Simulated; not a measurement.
# NH3, a composed functional: a self-consistent calculation at fixed positions

Program: an electronic-structure code (development build), plane waves with its own PAW datasets. The system is an isolated atom, molecule or cluster in a periodic box.

## Input

Lengths are in Å, energies in eV and positions fractional. Keys for the starting density, mixing and convergence are left out.

```yaml
crystal:
  lattice:
    - [11.447518, 0.0, 0.0]
    - [0.0, 11.503741, 0.0]
    - [0.0, 0.0, 10.819488]
  atoms:
    - { symbol: "N", position: [0.522877956, 0.52215148, 0.469090607] }
    - { symbol: H, position: [0.436360189, 0.53209115, 0.46168923] }
    - { symbol: H, position: [0.547352344, 0.434227538, 0.471776864] }
    - { symbol: H, position: [0.563639811, 0.565772462, 0.53831077] }
kpoints:
  mp_grid: { grid: [1, 1, 1], shift: [0.0, 0.0, 0.0] }
magnetization:
  spin_polarized: false
scf:
  occupations: { method: fermi_dirac, width: 0.064 }
  lower_state_search: "off"
hamiltonian:
  pseudopotentials: { kind: paw }
  xc:
    exchange: { pbe: { weight: 1.0, kappa: 1.055, mu: 0.2352 } }
    correlation: pbesol
basis:
  ecutwfc: 420
```

## Result

- Free energy: -436.1088 eV per cell, -109.0272 eV per atom (its zero depends on the PAW datasets)
- Energy extrapolated to zero smearing: -436.1088 eV per cell
- Valence electrons: 8
- k-points at the start of the run: 1
- Spin: not polarised

Electrons near each atom are the smooth valence density's integral over a sphere (radii in Å: N 1.02, H 0.66). The spheres may overlap, only waves up to 11 Å⁻¹ are summed, and the values aren't ionic charges.

| Atom | Electrons |
|---|---|
| N 1 | 5.43 |
| H 2 | 0.99 |
| H 3 | 0.90 |
| H 4 | 0.96 |

Long-wave Fourier components of the smooth valence density, as its integral over the cell times exp(-iG·r), in electrons:

| h k l | d, Å | Re | Im |
|---|---|---|---|
| 0 1 0 | 11.504 | -7.56 | 0.91 |
| 1 0 0 | 11.447 | -7.54 | 1.02 |
| 0 0 1 | 10.819 | -7.52 | -1.20 |
| 1 1 0 | 8.114 | 7.04 | -1.80 |
| 1 -1 0 | 8.114 | 7.23 | -0.09 |
| 0 1 1 | 7.881 | 7.21 | 0.30 |
| 0 1 -1 | 7.881 | 7.02 | -2.00 |
| 1 0 1 | 7.863 | 7.19 | 0.19 |
| 1 0 -1 | 7.863 | 7.01 | -2.10 |
| 1 1 1 | 6.492 | -6.81 | 0.57 |
| 1 1 -1 | 6.492 | -6.46 | 2.79 |
| 1 -1 1 | 6.492 | -6.80 | -0.98 |
| 1 -1 -1 | 6.492 | -6.80 | 1.16 |
| 0 2 0 | 5.752 | 6.38 | -1.64 |

This state isn't known to be the ground state.
